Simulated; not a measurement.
# BF4, PBE: a self-consistent calculation at fixed positions

Program: an electronic-structure code (development build), plane waves with its own PAW datasets. The cell is a known structure type with other elements put in, then strained and with its atoms displaced. It was generated, and needn't be a real material.

## Input

Lengths are in Å, energies in eV and positions fractional. Keys for the starting density, mixing and convergence are left out.

```yaml
crystal:
  lattice:
    - [-2.627987, 2.557419, 2.609326]
    - [2.622147, -2.569121, 2.615188]
    - [2.642166, 2.583301, -2.621028]
  atoms:
    - { symbol: B, position: [0.963636, 0.963396, 0.985059] }
    - { symbol: F, position: [0.323994, 0.327969, 0.353599] }
    - { symbol: F, position: [0.694313, 0.009883, 0.994185] }
    - { symbol: F, position: [0.999865, 0.981946, 0.634805] }
    - { symbol: F, position: [0.001403, 0.63114, 0.027849] }
kpoints:
  mp_grid: { grid: [5, 5, 5], shift: [0.5, 0.5, 0.0] }
magnetization:
  spin_polarized: false
scf:
  occupations: { method: fermi_dirac }
  lower_state_search: "off"
hamiltonian:
  pseudopotentials: { kind: paw }
  xc: pbe
basis:
  ecutwfc: 420
```

## Result

- Free energy: -3387.1260 eV per cell, -677.4252 eV per atom (its zero depends on the PAW datasets)
- Energy extrapolated to zero smearing: -3387.0155 eV per cell
- Valence electrons: 31
- k-points at the start of the run: 63
- Spin: not polarised

Electrons near each atom are the smooth valence density's integral over a sphere (radii in Å: B 1.15, F 0.96). The spheres may overlap, only waves up to 11 Å⁻¹ are summed, and the values aren't ionic charges.

| Atom | Electrons |
|---|---|
| B 1 | 4.25 |
| F 2 | 6.54 |
| F 3 | 6.81 |
| F 4 | 6.53 |
| F 5 | 6.56 |

Long-wave Fourier components of the smooth valence density, as its integral over the cell times exp(-iG·r), in electrons:

| h k l | d, Å | Re | Im |
|---|---|---|---|
| 1 0 -1 | 3.712 | 7.23 | 3.48 |
| 0 1 0 | 3.704 | 6.32 | -0.26 |
| 0 0 1 | 3.688 | 5.59 | -0.96 |
| 0 1 -1 | 3.672 | 4.94 | -0.71 |
| 1 -1 0 | 3.668 | 6.65 | 0.64 |
| 1 0 0 | 3.656 | 8.39 | 0.56 |
| 1 -1 -1 | 2.632 | -10.5 | 1.02 |
| 1 1 -1 | 2.612 | -8.64 | -0.61 |
| 1 -1 1 | 2.570 | -10.9 | 1.64 |
| 1 0 -2 | 2.145 | -0.32 | 12.6 |
| 0 1 1 | 2.139 | -2.40 | 10.2 |
| 1 1 -2 | 2.136 | -1.18 | 11.8 |
| 1 -2 0 | 2.134 | 0.31 | 10.6 |
| 2 -1 -1 | 2.134 | -4.06 | -8.11 |

This state isn't known to be the ground state.
